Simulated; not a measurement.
# F4In2, a composed functional: a self-consistent calculation at fixed positions

Program: an electronic-structure code (development build), plane waves with its own PAW datasets. The cell is a known structure type with other elements put in, at an estimated volume. It was generated, and needn't be a real material.

## Input

Lengths are in Å, energies in eV and positions fractional. Keys for the starting density, mixing and convergence are left out.

```yaml
crystal:
  lattice:
    - [2.070041, 3.585413, 0.0]
    - [-2.070041, 3.585413, 0.0]
    - [0.0, 0.0, 5.044878]
  atoms:
    - { symbol: F, position: [0.3333, 0.3334, 0.25] }
    - { symbol: F, position: [0.6666, 0.6667, 0.75] }
    - { symbol: F, position: [0.0, 0.0, 0.0] }
    - { symbol: F, position: [0.0, 0.0, 0.5] }
    - { symbol: In, position: [0.3333, 0.3334, 0.75] }
    - { symbol: In, position: [0.6666, 0.6667, 0.25] }
kpoints:
  mp_grid: { grid: [5, 5, 4], shift: [0.0, 0.0, 0.0] }
magnetization:
  spin_polarized: false
scf:
  occupations: { method: fermi_dirac }
  lower_state_search: "off"
hamiltonian:
  pseudopotentials: { kind: paw }
  xc: { exchange: pbe, correlation: none }
basis:
  ecutwfc: 420
```

## Result

- Free energy: -14250.8872 eV per cell, -2375.1479 eV per atom (its zero depends on the PAW datasets)
- Energy extrapolated to zero smearing: -14250.8345 eV per cell
- Valence electrons: 54
- k-points at the start of the run: 27
- Spin: not polarised

Electrons near each atom are the smooth valence density's integral over a sphere (radii in Å: F 0.96, In 1.40). The spheres may overlap, only waves up to 11 Å⁻¹ are summed, and the values aren't ionic charges.

| Atom | Electrons |
|---|---|
| F 1 | 6.69 |
| F 2 | 6.69 |
| F 3 | 6.66 |
| F 4 | 6.66 |
| In 5 | 11.15 |
| In 6 | 11.15 |

Long-wave Fourier components of the smooth valence density, as its integral over the cell times exp(-iG·r), in electrons:

| h k l | d, Å | Re | Im |
|---|---|---|---|
| 0 1 0 | 3.585 | -2.48 | 0.00 |
| 1 0 0 | 3.585 | -2.48 | 0.00 |
| 1 1 0 | 3.585 | -2.47 | 0.00 |
| 0 1 1 | 2.922 | 3.37 | 0.00 |
| 0 1 -1 | 2.922 | -3.37 | 0.00 |
| 1 0 1 | 2.922 | 3.37 | 0.00 |
| 1 0 -1 | 2.922 | -3.37 | 0.00 |
| 1 1 1 | 2.922 | -3.37 | 0.00 |
| 1 1 -1 | 2.922 | 3.37 | 0.00 |
| 0 0 2 | 2.522 | -12.8 | 0.00 |
| 1 -1 0 | 2.070 | 26.7 | 0.01 |
| 1 2 0 | 2.070 | 26.7 | -0.01 |
| 2 1 0 | 2.070 | 26.7 | 0.01 |
| 0 1 2 | 2.063 | 17.4 | 0.00 |

This state isn't known to be the ground state.
